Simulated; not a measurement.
# Li2Ni2V2O8, r2SCAN: a self-consistent calculation at fixed positions

Program: an electronic-structure code (development build), plane waves with its own PAW datasets. The cell is a known structure type with other elements put in, at an estimated volume. It was generated, and needn't be a real material.

## Input

Lengths are in Å, energies in eV and positions fractional. Keys for the starting density, mixing and convergence are left out.

```yaml
crystal:
  lattice:
    - [0.0, 5.790993, 0.0]
    - [5.644449, 0.0, 0.0]
    - [2.822224, 2.895497, -4.365426]
  atoms:
    - { symbol: Li, position: [0.0, 0.0, 0.5] }
    - { symbol: Li, position: [0.0, 0.5, 0.5] }
    - { symbol: Ni, position: [0.0, 0.0, 0.0] }
    - { symbol: Ni, position: [0.5, 0.0, 0.0] }
    - { symbol: V, position: [0.636, 0.386, 0.228] }
    - { symbol: V, position: [0.364, 0.614, 0.772] }
    - { symbol: O, position: [0.2912, 0.2748, 0.4504] }
    - { symbol: O, position: [0.7584, 0.2748, 0.4504] }
    - { symbol: O, position: [0.7088, 0.7252, 0.5496] }
    - { symbol: O, position: [0.2416, 0.7252, 0.5496] }
    - { symbol: O, position: [0.2493, 0.2345, 0.0014] }
    - { symbol: O, position: [0.2493, 0.7641, 0.0014] }
    - { symbol: O, position: [0.7507, 0.2359, 0.9986] }
    - { symbol: O, position: [0.7507, 0.7655, 0.9986] }
kpoints:
  mp_grid: { grid: [4, 4, 4], shift: [0.0, 0.0, 0.5] }
magnetization:
  spin_polarized: false
scf:
  occupations: { method: fermi_dirac }
  lower_state_search: "off"
hamiltonian:
  pseudopotentials: { kind: paw }
  xc: r2scan
basis:
  ecutwfc: 500
```

## Result

- Free energy: -22491.0150 eV per cell, -1606.5011 eV per atom (its zero depends on the PAW datasets)
- Energy extrapolated to zero smearing: -22490.8970 eV per cell
- Valence electrons: 116
- k-points at the start of the run: 17
- Spin: not polarised

Electrons near each atom are the smooth valence density's integral over a sphere (radii in Å: Li 1.40, Ni 1.38, V 1.40, O 0.95). The spheres may overlap, only waves up to 11 Å⁻¹ are summed, and the values aren't ionic charges.

| Atom | Electrons |
|---|---|
| Li 1 | 3.18 |
| Li 2 | 3.18 |
| Ni 3 | 17.84 |
| Ni 4 | 17.84 |
| V 5 | 14.60 |
| V 6 | 14.60 |
| O 7 | 5.75 |
| O 8 | 5.75 |
| O 9 | 5.75 |
| O 10 | 5.75 |
| O 11 | 5.76 |
| O 12 | 5.76 |
| O 13 | 5.76 |
| O 14 | 5.76 |

Long-wave Fourier components of the smooth valence density, as its integral over the cell times exp(-iG·r), in electrons:

| h k l | d, Å | Re | Im |
|---|---|---|---|
| 1 0 1 | 4.826 | 11.2 | 0.00 |
| 1 0 0 | 4.826 | -11.2 | 0.00 |
| 0 1 0 | 4.740 | 14.5 | 0.00 |
| 0 1 1 | 4.740 | 14.5 | 0.00 |
| 0 0 1 | 4.365 | 29.9 | 0.00 |
| 1 1 2 | 2.966 | -16.5 | 0.00 |
| 1 -1 1 | 2.966 | -16.5 | 0.00 |
| 1 1 0 | 2.966 | 16.5 | 0.00 |
| 1 -1 -1 | 2.966 | 16.5 | 0.00 |
| 2 0 1 | 2.896 | 6.78 | 0.00 |
| 0 2 1 | 2.822 | 38.5 | 0.00 |
| 1 0 2 | 2.600 | 14.0 | 0.00 |
| 1 0 -1 | 2.600 | -14.0 | 0.00 |
| 0 1 -1 | 2.587 | 41.8 | 0.00 |

This state isn't known to be the ground state.
